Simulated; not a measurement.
# F6CuSn, r2SCAN +U: a self-consistent calculation at fixed positions

Program: an electronic-structure code (development build), plane waves with its own PAW datasets. The cell matches entry 1537437 of the Crystallography Open Database, at 0.994 times its volume per atom.

## Input

Lengths are in Å, energies in eV and positions fractional. Keys for the starting density, mixing and convergence are left out.

```yaml
crystal:
  lattice:
    - [2.55988259, 1.47794547, 4.59747927]
    - [-2.55988259, 1.47794547, 4.59747927]
    - [0.0, -2.95590092, 4.59747927]
  atoms:
    - { symbol: F, position: [0.421, 0.809, 0.019] }
    - { symbol: F, position: [0.019, 0.421, 0.809] }
    - { symbol: F, position: [0.809, 0.019, 0.421] }
    - { symbol: F, position: [0.579, 0.191, 0.981] }
    - { symbol: F, position: [0.981, 0.579, 0.191] }
    - { symbol: F, position: [0.191, 0.981, 0.579] }
    - { symbol: Cu, position: [0.5, 0.5, 0.5] }
    - { symbol: Sn, position: [0.0, 0.0, 0.0] }
kpoints:
  mp_grid: { grid: [4, 4, 4], shift: [0.0, 0.0, 0.0] }
magnetization:
  spin_polarized: true
scf:
  occupations: { method: fermi_dirac }
hamiltonian:
  pseudopotentials: { kind: paw }
  xc: r2scan
  hubbard:
    projectors: all-electron-ortho-atomic
    sites: [{ species: Cu, l: d, u_eff: 2.89 }]
basis:
  ecutwfc: 500
```

## Result

- Free energy: -17527.4396 eV per cell, -2190.9299 eV per atom (its zero depends on the PAW datasets)
- Energy extrapolated to zero smearing: -17527.4391 eV per cell
- Valence electrons: 75
- k-points at the start of the run: 36 (the crystal's symmetry wasn't imposed)
- Spin: collinear
- Total spin moment of the cell: about 1.0 μB

Electrons near each atom are the smooth valence density's integral over a sphere (radii in Å: F 0.96, Cu 1.40, Sn 1.40). The spheres may overlap, only waves up to 11 Å⁻¹ are summed, and the values aren't ionic charges. The spin moments are the program's own, from other spheres that don't overlap.

| Atom | Electrons | Spin moment, μB |
|---|---|---|
| F 1 | 6.74 | 0.01 |
| F 2 | 6.73 | 0.05 |
| F 3 | 6.74 | 0.01 |
| F 4 | 6.74 | 0.01 |
| F 5 | 6.73 | 0.05 |
| F 6 | 6.74 | 0.01 |
| Cu 7 | 17.45 | 0.85 |
| Sn 8 | 12.99 | 0.00 |

Eigenvalues of the Hubbard occupation matrices (spin up; spin down):

- Cu 7 3d: 0.99 0.99 0.99 0.99 0.99; 0.16 0.99 0.99 0.99 1.00

Long-wave Fourier components of the smooth valence density, as its integral over the cell times exp(-iG·r), in electrons:

| h k l | d, Å | Re | Im |
|---|---|---|---|
| 1 1 1 | 4.598 | -5.70 | 0.00 |
| 0 0 1 | 4.221 | -0.06 | 0.00 |
| 1 0 0 | 4.221 | -0.09 | 0.00 |
| 0 1 1 | 3.729 | 20.6 | 0.00 |
| 1 0 1 | 3.729 | 20.6 | 0.00 |
| 1 1 0 | 3.729 | 20.7 | 0.00 |
| 1 1 2 | 2.722 | 24.5 | 0.00 |
| 1 2 1 | 2.722 | 24.6 | 0.00 |
| 2 1 1 | 2.722 | 24.6 | 0.00 |
| 1 -1 0 | 2.560 | 7.04 | 0.00 |
| 0 1 -1 | 2.560 | 7.05 | 0.00 |
| 1 0 -1 | 2.560 | 7.08 | 0.00 |
| 1 2 2 | 2.342 | -10.7 | 0.00 |
| 2 1 2 | 2.342 | -10.7 | 0.00 |

This state isn't known to be the ground state.
